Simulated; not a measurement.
# K2Fe4Se6, PBE: a self-consistent calculation at fixed positions

Program: an electronic-structure code (development build), plane waves with its own PAW datasets. The cell is a known structure type with other elements put in, at an estimated volume. It was generated, and needn't be a real material.

## Input

Lengths are in Å, energies in eV and positions fractional. Keys for the starting density, mixing and convergence are left out.

```yaml
crystal:
  lattice:
    - [4.718438, 5.753554, 0.0]
    - [4.718438, -5.753554, 0.0]
    - [0.0, 0.0, -5.572958]
  atoms:
    - { symbol: K, position: [0.6687, 0.3313, 0.75] }
    - { symbol: K, position: [0.3313, 0.6687, 0.25] }
    - { symbol: Fe, position: [0.8523, 0.8523, 0.0] }
    - { symbol: Fe, position: [0.1477, 0.1477, 0.5] }
    - { symbol: Fe, position: [0.1477, 0.1477, 0.0] }
    - { symbol: Fe, position: [0.8523, 0.8523, 0.5] }
    - { symbol: Se, position: [0.1151, 0.8849, 0.75] }
    - { symbol: Se, position: [0.8849, 0.1151, 0.25] }
    - { symbol: Se, position: [0.6158, 0.8354, 0.75] }
    - { symbol: Se, position: [0.3842, 0.1646, 0.25] }
    - { symbol: Se, position: [0.8354, 0.6158, 0.25] }
    - { symbol: Se, position: [0.1646, 0.3842, 0.75] }
kpoints:
  mp_grid: { grid: [3, 3, 3], shift: [0.0, 0.0, 0.5] }
magnetization:
  spin_polarized: false
scf:
  occupations: { method: fermi_dirac }
  lower_state_search: "off"
hamiltonian:
  pseudopotentials: { kind: paw }
  xc: pbe
basis:
  ecutwfc: 420
```

## Result

- Free energy: -53817.8116 eV per cell, -4484.8176 eV per atom (its zero depends on the PAW datasets)
- Energy extrapolated to zero smearing: -53817.6517 eV per cell
- Valence electrons: 178
- k-points at the start of the run: 8
- Spin: not polarised

Electrons near each atom are the smooth valence density's integral over a sphere (radii in Å: K 1.40, Fe 1.40, Se 1.40). The spheres may overlap, only waves up to 11 Å⁻¹ are summed, and the values aren't ionic charges.

| Atom | Electrons |
|---|---|
| K 1 | 7.78 |
| K 2 | 7.78 |
| Fe 3 | 16.08 |
| Fe 4 | 16.08 |
| Fe 5 | 16.08 |
| Fe 6 | 16.08 |
| Se 7 | 15.20 |
| Se 8 | 15.20 |
| Se 9 | 15.18 |
| Se 10 | 15.18 |
| Se 11 | 15.18 |
| Se 12 | 15.18 |

Long-wave Fourier components of the smooth valence density, as its integral over the cell times exp(-iG·r), in electrons:

| h k l | d, Å | Re | Im |
|---|---|---|---|
| 0 1 0 | 7.297 | 43.5 | 0.00 |
| 1 0 0 | 7.297 | 43.5 | 0.00 |
| 1 -1 0 | 5.754 | 64.4 | 0.00 |
| 1 1 0 | 4.718 | -26.7 | 0.00 |
| 0 1 1 | 4.429 | -11.1 | 0.00 |
| 0 1 -1 | 4.429 | 11.1 | 0.00 |
| 1 0 1 | 4.429 | 11.1 | 0.00 |
| 1 0 -1 | 4.429 | -11.1 | 0.00 |
| 1 -1 1 | 4.003 | -14.2 | 0.00 |
| 1 -1 -1 | 4.003 | 14.2 | 0.00 |
| 0 2 0 | 3.648 | -26.1 | 0.00 |
| 2 0 0 | 3.648 | -26.1 | 0.00 |
| 1 -2 0 | 3.553 | 31.3 | 0.00 |
| 2 -1 0 | 3.553 | 31.3 | 0.00 |

This state isn't known to be the ground state.
